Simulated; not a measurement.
# Ag2Ho2, PBE +U: a self-consistent calculation at fixed positions

Program: an electronic-structure code (development build), plane waves with its own PAW datasets. The cell matches entry 1509379 of the Crystallography Open Database, at 0.972 times its volume per atom.

## Input

Lengths are in Å, energies in eV and positions fractional. Keys for the starting density, mixing and convergence are left out.

```yaml
crystal:
  lattice:
    - [7.1038041, 0.0, 0.0]
    - [0.0, 3.55190205, 0.0]
    - [0.0, 0.0, 3.55190205]
  atoms:
    - { symbol: Ag, position: [0.0, 0.0, 0.0] }
    - { symbol: Ag, position: [0.5, 0.0, 0.0] }
    - { symbol: Ho, position: [0.25, 0.5, 0.5], spin: 4.0 }
    - { symbol: Ho, position: [0.75, 0.5, 0.5], spin: -4.0 }
kpoints:
  mp_grid: { grid: [3, 5, 5], shift: [0.0, 0.0, 0.0] }
magnetization:
  spin_polarized: true
scf:
  occupations: { method: fermi_dirac }
hamiltonian:
  pseudopotentials: { kind: paw }
  xc: pbe
  hubbard:
    projectors: all-electron-ortho-atomic
    sites: [{ species: Ho, l: f, u_eff: 7.21 }]
basis:
  ecutwfc: 420
```

## Result

- Free energy: -37819.6381 eV per cell, -9454.9095 eV per atom (its zero depends on the PAW datasets)
- Energy extrapolated to zero smearing: -37819.5992 eV per cell
- Valence electrons: 80
- k-points at the start of the run: 38 (the crystal's symmetry wasn't imposed)
- Spin: collinear
- Total spin moment of the cell: about 0.0 μB

Electrons near each atom are the smooth valence density's integral over a sphere (radii in Å: Ag 1.40, Ho 1.40). The spheres may overlap, only waves up to 11 Å⁻¹ are summed, and the values aren't ionic charges. The spin moments are the program's own, from other spheres that don't overlap.

| Atom | Electrons | Spin moment, μB |
|---|---|---|
| Ag 1 | 18.20 | 0.00 |
| Ag 2 | 18.20 | 0.00 |
| Ho 3 | 18.75 | 4.07 |
| Ho 4 | 18.75 | -4.07 |

Long-wave Fourier components of the smooth valence density, as its integral over the cell times exp(-iG·r), in electrons:

| h k l | d, Å | Re | Im |
|---|---|---|---|
| 0 0 1 | 3.552 | -1.48 | 0.00 |
| 0 1 0 | 3.552 | -1.48 | 0.00 |
| 2 0 0 | 3.552 | -1.47 | 0.00 |
| 0 1 1 | 2.512 | 44.9 | 0.00 |
| 0 1 -1 | 2.512 | 44.9 | 0.00 |
| 2 0 1 | 2.512 | 44.9 | 0.00 |
| 2 0 -1 | 2.512 | 44.9 | 0.00 |
| 2 1 0 | 2.512 | 44.9 | 0.00 |
| 2 -1 0 | 2.512 | 44.9 | 0.00 |
| 2 1 1 | 2.051 | -2.10 | 0.00 |
| 2 1 -1 | 2.051 | -2.11 | 0.00 |
| 2 -1 1 | 2.051 | -2.11 | 0.00 |
| 2 -1 -1 | 2.051 | -2.12 | 0.00 |
| 0 0 2 | 1.776 | 29.6 | 0.00 |

This state isn't known to be the ground state. An open f shell has many self-consistent states, and a run often ends in a higher one.
